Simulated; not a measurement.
# NaGa3, PBE: a self-consistent calculation at fixed positions

Program: an electronic-structure code (development build), plane waves with its own PAW datasets. The cell is a known structure type with other elements put in, at an estimated volume. It was generated, and needn't be a real material.

## Input

Lengths are in Å, energies in eV and positions fractional. Keys for the starting density, mixing and convergence are left out.

```yaml
crystal:
  lattice:
    - [0.0, 3.963801, 0.0]
    - [3.963801, 0.0, 0.0]
    - [1.9819, 1.9819, -4.612348]
  atoms:
    - { symbol: Na, position: [0.0, 0.0, 0.0] }
    - { symbol: Ga, position: [0.5, 0.5, 0.0] }
    - { symbol: Ga, position: [0.75, 0.25, 0.5] }
    - { symbol: Ga, position: [0.25, 0.75, 0.5] }
kpoints:
  mp_grid: { grid: [5, 5, 4], shift: [0.0, 0.0, 0.5] }
magnetization:
  spin_polarized: false
scf:
  occupations: { method: fermi_dirac }
  lower_state_search: "off"
hamiltonian:
  pseudopotentials: { kind: paw }
  xc: pbe
basis:
  ecutwfc: 420
```

## Result

- Free energy: -12835.2832 eV per cell, -3208.8208 eV per atom (its zero depends on the PAW datasets)
- Energy extrapolated to zero smearing: -12835.2479 eV per cell
- Valence electrons: 48
- k-points at the start of the run: 30
- Spin: not polarised

Electrons near each atom are the smooth valence density's integral over a sphere (radii in Å: Na 1.40, Ga 1.40). The spheres may overlap, only waves up to 11 Å⁻¹ are summed, and the values aren't ionic charges.

| Atom | Electrons |
|---|---|
| Na 1 | 8.54 |
| Ga 2 | 11.91 |
| Ga 3 | 11.92 |
| Ga 4 | 11.92 |

Long-wave Fourier components of the smooth valence density, as its integral over the cell times exp(-iG·r), in electrons:

| h k l | d, Å | Re | Im |
|---|---|---|---|
| 0 0 1 | 4.612 | -3.20 | 0.00 |
| 0 1 0 | 3.642 | -2.83 | 0.00 |
| 0 1 1 | 3.642 | -2.83 | 0.00 |
| 1 0 0 | 3.642 | -2.83 | 0.00 |
| 1 0 1 | 3.642 | -2.83 | 0.00 |
| 1 1 1 | 2.803 | -2.28 | 0.00 |
| 1 -1 0 | 2.803 | -2.29 | 0.00 |
| 0 1 2 | 2.430 | -1.94 | 0.00 |
| 0 1 -1 | 2.430 | -1.94 | 0.00 |
| 1 0 2 | 2.430 | -1.94 | 0.00 |
| 1 0 -1 | 2.430 | -1.94 | 0.00 |
| 1 1 0 | 2.395 | 29.6 | 0.00 |
| 1 1 2 | 2.395 | 29.6 | 0.00 |
| 1 -1 1 | 2.395 | 29.6 | 0.00 |

This state isn't known to be the ground state.
